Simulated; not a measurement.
# Si4Tb2Rh2, PBE +U: a self-consistent calculation at fixed positions

Program: an electronic-structure code (development build), plane waves with its own PAW datasets. The cell is a known structure type with other elements put in, at an estimated volume. It was generated, and needn't be a real material.

## Input

Lengths are in Å, energies in eV and positions fractional. Keys for the starting density, mixing and convergence are left out.

```yaml
crystal:
  lattice:
    - [4.03066203, 0.0, 0.0]
    - [2.01533102, -8.12017228, 0.0]
    - [0.0, 0.0, -3.96183773]
  atoms:
    - { symbol: Si, position: [0.2638, 0.4724, 0.25] }
    - { symbol: Si, position: [0.7362, 0.5276, 0.75] }
    - { symbol: Tb, position: [0.1117, 0.7766, 0.75] }
    - { symbol: Tb, position: [0.8883, 0.2234, 0.25] }
    - { symbol: Si, position: [0.4456, 0.1088, 0.75] }
    - { symbol: Si, position: [0.5544, 0.8912, 0.25] }
    - { symbol: Rh, position: [0.6827, 0.6346, 0.25] }
    - { symbol: Rh, position: [0.3173, 0.3654, 0.75] }
kpoints:
  mp_grid: { grid: [5, 3, 5], shift: [0.5, 0.0, 0.5] }
magnetization:
  spin_polarized: true
scf:
  occupations: { method: cold, width: 0.0407 }
hamiltonian:
  pseudopotentials: { kind: paw }
  xc: pbe
  hubbard:
    projectors: all-electron-ortho-atomic
    sites: [{ species: Tb, l: f, u_eff: 3.53 }]
basis:
  ecutwfc: 420
```

## Result

- Free energy: -35239.9793 eV per cell, -4404.9974 eV per atom (its zero depends on the PAW datasets)
- Energy extrapolated to zero smearing: -35239.9790 eV per cell
- Valence electrons: 88
- k-points at the start of the run: 38 (the crystal's symmetry wasn't imposed)
- Spin: collinear
- Total spin moment of the cell: about 0.0 μB

Electrons near each atom are the smooth valence density's integral over a sphere (radii in Å: Si 1.40, Tb 1.40, Rh 1.40). The spheres may overlap, only waves up to 11 Å⁻¹ are summed, and the values aren't ionic charges. The spin moments are the program's own, from other spheres that don't overlap.

| Atom | Electrons | Spin moment, μB |
|---|---|---|
| Si 1 | 4.46 | 0.00 |
| Si 2 | 4.46 | 0.00 |
| Tb 3 | 16.85 | -6.02 |
| Tb 4 | 16.85 | 6.02 |
| Si 5 | 3.84 | -0.01 |
| Si 6 | 3.84 | 0.01 |
| Rh 7 | 17.29 | 0.00 |
| Rh 8 | 17.29 | 0.00 |

Long-wave Fourier components of the smooth valence density, as the integral over the cell of the density times exp(-iG·r), in electrons:

| h k l | d, Å | Re | Im |
|---|---|---|---|
| 0 1 0 | 8.120 | -16.7 | 0.00 |
| 0 2 0 | 4.060 | -25.1 | 0.00 |
| 1 1 0 | 3.912 | 6.49 | 0.00 |
| 1 0 0 | 3.912 | 6.49 | 0.00 |
| 0 1 1 | 3.561 | -5.78 | 0.00 |
| 0 1 -1 | 3.561 | 5.78 | 0.00 |
| 1 2 0 | 3.233 | 8.77 | 0.00 |
| 1 -1 0 | 3.233 | 8.78 | 0.00 |
| 0 2 1 | 2.836 | -25.0 | 0.00 |
| 0 2 -1 | 2.836 | 25.0 | 0.00 |
| 1 1 1 | 2.784 | -31.1 | 0.00 |
| 1 1 -1 | 2.784 | 31.1 | 0.00 |
| 1 0 1 | 2.784 | 31.1 | 0.00 |
| 1 0 -1 | 2.784 | -31.1 | 0.00 |

This state isn't known to be the ground state. An open f shell has many self-consistent states, and a run often ends in a higher one.
